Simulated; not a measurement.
# Cr2F6YRb, r2SCAN: a self-consistent calculation at fixed positions

Program: an electronic-structure code (development build), plane waves with its own PAW datasets. The cell is a known structure type with other elements put in, at an estimated volume. It was generated, and needn't be a real material.

## Input

Lengths are in Å, energies in eV and positions fractional. Keys for the starting density, mixing and convergence are left out.

```yaml
crystal:
  lattice:
    - [0.0, 4.21148375, 4.21148375]
    - [4.21148375, 0.0, 4.21148375]
    - [4.21148375, 4.21148375, 0.0]
  atoms:
    - { symbol: Cr, position: [0.25, 0.25, 0.25] }
    - { symbol: Cr, position: [0.75, 0.75, 0.75] }
    - { symbol: F, position: [0.78, 0.22, 0.22] }
    - { symbol: F, position: [0.22, 0.78, 0.22] }
    - { symbol: F, position: [0.22, 0.78, 0.78] }
    - { symbol: F, position: [0.78, 0.22, 0.78] }
    - { symbol: F, position: [0.22, 0.22, 0.78] }
    - { symbol: F, position: [0.78, 0.78, 0.22] }
    - { symbol: "Y", position: [0.0, 0.0, 0.0] }
    - { symbol: Rb, position: [0.5, 0.5, 0.5] }
kpoints:
  mp_grid: { grid: [4, 4, 4], shift: [0.0, 0.0, 0.0] }
magnetization:
  spin_polarized: false
scf:
  occupations: { method: fermi_dirac }
  lower_state_search: "off"
hamiltonian:
  pseudopotentials: { kind: paw }
  xc: r2scan
basis:
  ecutwfc: 500
```

## Result

- Free energy: -18751.7515 eV per cell, -1875.1751 eV per atom (its zero depends on the PAW datasets)
- Energy extrapolated to zero smearing: -18751.5307 eV per cell
- Valence electrons: 90
- k-points at the start of the run: 8
- Spin: not polarised

Electrons near each atom are the smooth valence density's integral over a sphere (radii in Å: Cr 1.40, F 0.96, Y 1.40, Rb 1.40). The spheres may overlap, only waves up to 11 Å⁻¹ are summed, and the values aren't ionic charges.

| Atom | Electrons |
|---|---|
| Cr 1 | 12.53 |
| Cr 2 | 12.53 |
| F 3 | 6.86 |
| F 4 | 6.86 |
| F 5 | 6.86 |
| F 6 | 6.86 |
| F 7 | 6.86 |
| F 8 | 6.86 |
| Y 9 | 11.48 |
| Rb 10 | 7.76 |

Long-wave Fourier components of the smooth valence density, as its integral over the cell times exp(-iG·r), in electrons:

| h k l | d, Å | Re | Im |
|---|---|---|---|
| 0 0 1 | 4.863 | 8.72 | 0.00 |
| 0 1 0 | 4.863 | 8.72 | 0.00 |
| 1 0 0 | 4.863 | 8.72 | 0.00 |
| 1 1 1 | 4.863 | 8.72 | 0.00 |
| 0 1 1 | 4.212 | 4.67 | 0.00 |
| 1 0 1 | 4.212 | 4.67 | 0.00 |
| 1 1 0 | 4.212 | 4.67 | 0.00 |
| 0 1 -1 | 2.978 | 18.8 | 0.00 |
| 1 0 -1 | 2.978 | 18.8 | 0.00 |
| 1 1 2 | 2.978 | 18.8 | 0.00 |
| 1 2 1 | 2.978 | 18.8 | 0.00 |
| 1 -1 0 | 2.978 | 18.8 | 0.00 |
| 2 1 1 | 2.978 | 18.8 | 0.00 |
| 0 1 2 | 2.540 | -0.46 | 0.00 |

This state isn't known to be the ground state.
